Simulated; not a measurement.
# OCH4, PBE: a self-consistent calculation at fixed positions

Program: an electronic-structure code (development build), plane waves with its own PAW datasets. The system is an isolated atom, molecule or cluster in a periodic box.

## Input

Lengths are in Å, energies in eV and positions fractional. Keys for the starting density, mixing and convergence are left out.

```yaml
crystal:
  lattice:
    - [9.595207, 0.0, 0.0]
    - [0.0, 9.011755, 0.0]
    - [0.0, 0.0, 9.13401]
  atoms:
    - { symbol: O, position: [0.417122841, 0.523773232, 0.455757068] }
    - { symbol: C, position: [0.550143382, 0.483848632, 0.481133117] }
    - { symbol: H, position: [0.383675014, 0.564702338, 0.545509313] }
    - { symbol: H, position: [0.616324986, 0.591484528, 0.465025806] }
    - { symbol: H, position: [0.59276314, 0.408515472, 0.403047655] }
    - { symbol: H, position: [0.565399575, 0.446097217, 0.596952345] }
kpoints:
  mp_grid: { grid: [1, 1, 1], shift: [0.0, 0.0, 0.0] }
magnetization:
  spin_polarized: false
scf:
  occupations: { method: gaussian, width: 0.0757 }
  lower_state_search: "off"
hamiltonian:
  pseudopotentials: { kind: paw }
  xc: pbe
basis:
  ecutwfc: 420
```

## Result

- Free energy: -881.5860 eV per cell, -146.9310 eV per atom (its zero depends on the PAW datasets)
- Energy extrapolated to zero smearing: -881.5860 eV per cell
- Valence electrons: 14
- k-points at the start of the run: 1
- Spin: not polarised

Electrons near each atom are the smooth valence density's integral over a sphere (radii in Å: O 0.95, C 1.06, H 0.66). The spheres may overlap, only waves up to 11 Å⁻¹ are summed, and the values aren't ionic charges.

| Atom | Electrons |
|---|---|
| O 1 | 6.06 |
| C 2 | 4.90 |
| H 3 | 1.09 |
| H 4 | 0.81 |
| H 5 | 0.91 |
| H 6 | 0.85 |

Long-wave Fourier components of the smooth valence density, as its integral over the cell times exp(-iG·r), in electrons:

| h k l | d, Å | Re | Im |
|---|---|---|---|
| 1 0 0 | 9.595 | -11.7 | -0.86 |
| 0 0 1 | 9.134 | -12.7 | -2.15 |
| 0 1 0 | 9.012 | -12.8 | 0.51 |
| 1 0 1 | 6.616 | 10.3 | 2.65 |
| 1 0 -1 | 6.616 | 11.1 | -0.88 |
| 1 1 0 | 6.569 | 11.5 | 0.66 |
| 1 -1 0 | 6.569 | 10.0 | 1.29 |
| 0 1 1 | 6.415 | 11.8 | 1.39 |
| 0 1 -1 | 6.415 | 11.5 | -2.53 |
| 1 1 1 | 5.333 | -10.2 | -2.32 |
| 1 1 -1 | 5.333 | -10.8 | 1.12 |
| 1 -1 1 | 5.333 | -8.59 | -2.86 |
| 1 -1 -1 | 5.333 | -9.74 | 0.16 |
| 2 0 0 | 4.798 | 6.30 | 1.31 |

This state isn't known to be the ground state.
